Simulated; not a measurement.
# F10As2, r2SCAN: a self-consistent calculation at fixed positions

Program: an electronic-structure code (development build), plane waves with its own PAW datasets. The cell is strained, with displaced atoms. It was generated, and needn't be a real material.

## Input

Lengths are in Å, energies in eV and positions fractional. Keys for the starting density, mixing and convergence are left out.

```yaml
crystal:
  lattice:
    - [2.929794, 5.121971, -0.010967]
    - [-2.951412, 5.134452, -0.087117]
    - [0.084634, -0.062939, 6.488351]
  atoms:
    - { symbol: F, position: [0.322909, 0.32679, 0.979308] }
    - { symbol: F, position: [0.674591, 0.671427, 0.49649] }
    - { symbol: F, position: [0.335698, 0.320511, 0.497499] }
    - { symbol: F, position: [0.664436, 0.65884, 0.026562] }
    - { symbol: F, position: [0.165978, 0.165306, 0.238058] }
    - { symbol: F, position: [0.788566, 0.336984, 0.745505] }
    - { symbol: F, position: [0.677573, 0.14997, 0.234539] }
    - { symbol: F, position: [0.835962, 0.811917, 0.741941] }
    - { symbol: F, position: [0.165933, 0.642451, 0.234036] }
    - { symbol: F, position: [0.330059, 0.828451, 0.736023] }
    - { symbol: As, position: [0.308235, 0.309116, 0.247802] }
    - { symbol: As, position: [0.646456, 0.690732, 0.752645] }
kpoints:
  mp_grid: { grid: [4, 4, 3], shift: [0.5, 0.5, 0.0] }
magnetization:
  spin_polarized: false
scf:
  occupations: { method: fermi_dirac }
  lower_state_search: "off"
hamiltonian:
  pseudopotentials: { kind: paw }
  xc: r2scan
basis:
  ecutwfc: 500
```

## Result

- Free energy: -17821.6258 eV per cell, -1485.1355 eV per atom (its zero depends on the PAW datasets)
- Energy extrapolated to zero smearing: -17821.6258 eV per cell
- Valence electrons: 100
- k-points at the start of the run: 24
- Spin: not polarised

Electrons near each atom are the smooth valence density's integral over a sphere (radii in Å: F 0.96, As 1.40). The spheres may overlap, only waves up to 11 Å⁻¹ are summed, and the values aren't ionic charges.

| Atom | Electrons |
|---|---|
| F 1 | 6.77 |
| F 2 | 6.84 |
| F 3 | 6.85 |
| F 4 | 6.72 |
| F 5 | 7.07 |
| F 6 | 6.70 |
| F 7 | 6.66 |
| F 8 | 6.85 |
| F 9 | 6.76 |
| F 10 | 6.83 |
| As 11 | 18.23 |
| As 12 | 17.58 |

Long-wave Fourier components of the smooth valence density, as the integral over the cell of the density times exp(-iG·r), in electrons:

| h k l | d, Å | Re | Im |
|---|---|---|---|
| 0 0 1 | 6.486 | 1.02 | -0.47 |
| 1 1 0 | 5.128 | -22.8 | -1.33 |
| 0 1 0 | 5.109 | -16.1 | -0.12 |
| 1 0 0 | 5.092 | -18.8 | -0.74 |
| 0 1 -1 | 4.078 | 29.7 | -0.58 |
| 1 1 -1 | 4.060 | -25.6 | -3.99 |
| 1 0 1 | 4.031 | -28.3 | -5.05 |
| 1 1 1 | 3.985 | 26.3 | 4.91 |
| 1 0 -1 | 3.980 | 28.8 | 3.33 |
| 0 1 1 | 3.952 | -31.0 | -1.80 |
| 0 0 2 | 3.243 | -31.2 | -4.82 |
| 1 2 0 | 2.960 | 29.2 | 1.02 |
| 2 1 0 | 2.950 | 27.9 | 9.06 |
| 1 -1 0 | 2.940 | 29.9 | 1.35 |

This state isn't known to be the ground state.
